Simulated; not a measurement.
# HgS4CdMn, r2SCAN +U: a self-consistent calculation at fixed positions

Program: an electronic-structure code (development build), plane waves with its own PAW datasets. The cell is a crystal's, with a point defect. It was generated, and needn't be a real material.

## Input

Lengths are in Å, energies in eV and positions fractional. Keys for the starting density, mixing and convergence are left out.

```yaml
crystal:
  lattice:
    - [0.113019, -0.018686, 4.60981]
    - [6.03352, -5.653808, 2.479498]
    - [6.248097, 5.981403, -2.179854]
  atoms:
    - { symbol: Hg, position: [0.978793, 0.003191, 0.002853] }
    - { symbol: S, position: [0.430259, 0.014932, 0.283498] }
    - { symbol: S, position: [0.556783, 0.280227, 0.974392] }
    - { symbol: S, position: [0.135106, 0.985598, 0.716876] }
    - { symbol: S, position: [0.878405, 0.724963, 0.028054] }
    - { symbol: Cd, position: [0.746281, 0.498831, 0.495438] }
    - { symbol: Mn, position: [0.06085, 0.748208, 0.341141], spin: 4.5 }
kpoints:
  mp_grid: { grid: [4, 3, 2], shift: [0.5, 0.0, 0.0] }
magnetization:
  spin_polarized: true
scf:
  occupations: { method: gaussian, width: 0.0334 }
hamiltonian:
  pseudopotentials: { kind: paw }
  xc: r2scan
  hubbard:
    projectors: all-electron-ortho-atomic
    sites: [{ species: Mn, l: d, u_eff: 5.59 }]
    double_counting: amf
basis:
  ecutwfc: 500
```

## Result

- Free energy: -29619.4907 eV per cell, -4231.3558 eV per atom (its zero depends on the PAW datasets)
- Energy extrapolated to zero smearing: -29619.4886 eV per cell
- Valence electrons: 79
- k-points at the start of the run: 12
- Spin: collinear
- Total spin moment of the cell: about -3.0 μB

Electrons near each atom are the smooth valence density's integral over a sphere (radii in Å: Hg 1.40, S 1.32, Cd 1.40, Mn 1.40). The spheres may overlap, only waves up to 11 Å⁻¹ are summed, and the values aren't ionic charges. The spin moments are the program's own, from other spheres that don't overlap.

| Atom | Electrons | Spin moment, μB |
|---|---|---|
| Hg 1 | 18.44 | -0.04 |
| S 2 | 4.92 | -0.59 |
| S 3 | 4.87 | -0.89 |
| S 4 | 4.84 | -1.02 |
| S 5 | 4.98 | -0.53 |
| Cd 6 | 18.53 | 0.01 |
| Mn 7 | 13.38 | 0.92 |

Eigenvalues of the Hubbard occupation matrices (spin up; spin down):

- Mn 7 3d: 0.01 0.02 0.99 1.00 1.00; 0.01 0.04 0.07 1.00 1.00

Long-wave Fourier components of the smooth valence density, as its integral over the cell times exp(-iG·r), in electrons:

| h k l | d, Å | Re | Im |
|---|---|---|---|
| 0 0 1 | 8.668 | 0.91 | -12.8 |
| 0 1 0 | 8.203 | 8.74 | 13.4 |
| 0 1 1 | 6.128 | 43.4 | -7.03 |
| 0 1 -1 | 5.802 | 19.5 | -7.50 |
| 1 1 0 | 4.383 | 18.4 | -1.45 |
| 0 0 2 | 4.334 | 26.8 | 11.2 |
| 1 1 -1 | 4.296 | 1.62 | 15.0 |
| 1 0 0 | 4.266 | 24.2 | 13.1 |
| 1 0 -1 | 4.243 | 10.9 | -2.01 |
| 0 2 0 | 4.102 | 19.6 | -0.58 |
| 0 1 2 | 3.922 | -16.3 | -6.64 |
| 0 2 1 | 3.789 | -4.37 | 8.50 |
| 0 1 -2 | 3.748 | -0.38 | -3.49 |
| 0 2 -1 | 3.631 | -0.56 | -9.07 |

This state isn't known to be the ground state.
